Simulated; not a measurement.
# Tm2Pd4Si4, RPBE: a self-consistent calculation at fixed positions

Program: an electronic-structure code (development build), plane waves with its own PAW datasets. The cell is a slab in vacuum. It was generated, and needn't be a real material.

## Input

Lengths are in Å, energies in eV and positions fractional. Keys for the starting density, mixing and convergence are left out.

```yaml
crystal:
  lattice:
    - [5.618433, 0.0, 0.0]
    - [1.409931, 3.756992, 0.0]
    - [0.0, 0.0, 16.484379]
  atoms:
    - { symbol: Tm, position: [0.035655, 0.95678, 0.015077], spin: -2.0 }
    - { symbol: Tm, position: [0.316152, 0.767016, 0.251687], spin: -2.0 }
    - { symbol: Pd, position: [0.577875, 0.715919, 0.097307], spin: 1.0 }
    - { symbol: Pd, position: [0.878814, 0.537494, 0.316942], spin: 1.0 }
    - { symbol: Pd, position: [0.762391, 0.14304, 0.196352], spin: 1.0 }
    - { symbol: Pd, position: [0.041966, 0.889675, 0.43061], spin: 1.0 }
    - { symbol: Si, position: [0.324912, 0.243091, 0.117299], spin: 0.0 }
    - { symbol: Si, position: [0.670095, 0.0588, 0.348162], spin: 0.0 }
    - { symbol: Si, position: [0.955596, 0.507475, 0.168907], spin: 0.0 }
    - { symbol: Si, position: [0.233243, 0.301953, 0.396674], spin: 0.0 }
kpoints:
  mp_grid: { grid: [4, 5, 1], shift: [0.5, 0.5, 0.0] }
magnetization:
  spin_polarized: true
scf:
  occupations: { method: gaussian, width: 0.0261 }
hamiltonian:
  pseudopotentials: { kind: paw }
  xc: rpbe
basis:
  ecutwfc: 420
```

## Result

- Free energy: -56326.8560 eV per cell, -5632.6856 eV per atom (its zero depends on the PAW datasets)
- Energy extrapolated to zero smearing: -56326.8550 eV per cell
- Valence electrons: 134
- k-points at the start of the run: 10
- Spin: collinear
- Total spin moment of the cell: about -2.2 μB

Electrons near each atom are the smooth valence density's integral over a sphere (radii in Å: Tm 1.40, Pd 1.40, Si 1.40). The spheres may overlap, only waves up to 11 Å⁻¹ are summed, and the values aren't ionic charges. The spin moments are the program's own, from other spheres that don't overlap.

| Atom | Electrons | Spin moment, μB |
|---|---|---|
| Tm 1 | 20.76 | -1.17 |
| Tm 2 | 20.88 | -1.37 |
| Pd 3 | 17.66 | 0.01 |
| Pd 4 | 17.84 | 0.01 |
| Pd 5 | 17.71 | 0.01 |
| Pd 6 | 17.48 | 0.01 |
| Si 7 | 3.98 | 0.01 |
| Si 8 | 3.96 | 0.00 |
| Si 9 | 4.29 | 0.01 |
| Si 10 | 3.74 | 0.01 |

Long-wave Fourier components of the smooth valence density, as its integral over the cell times exp(-iG·r), in electrons:

| h k l | d, Å | Re | Im |
|---|---|---|---|
| 0 0 1 | 16.484 | 18.7 | -86.7 |
| 0 0 2 | 8.242 | -9.86 | -4.53 |
| 0 0 3 | 5.495 | 12.6 | -8.44 |
| 1 0 0 | 5.260 | 25.1 | 4.80 |
| 1 0 1 | 5.011 | -1.27 | 1.27 |
| 1 0 -1 | 5.011 | -16.0 | 9.67 |
| 1 0 2 | 4.434 | 30.5 | 17.8 |
| 1 0 -2 | 4.434 | 12.1 | -31.5 |
| 0 0 4 | 4.121 | 17.2 | -1.92 |
| 1 0 3 | 3.800 | 27.7 | -15.1 |
| 1 0 -3 | 3.800 | 17.4 | 2.65 |
| 0 1 0 | 3.757 | 20.9 | 32.6 |
| 1 1 0 | 3.742 | 35.4 | -12.2 |
| 0 1 1 | 3.663 | 31.2 | 1.33 |

This state isn't known to be the ground state. An open f shell has many self-consistent states, and a run often ends in a higher one.
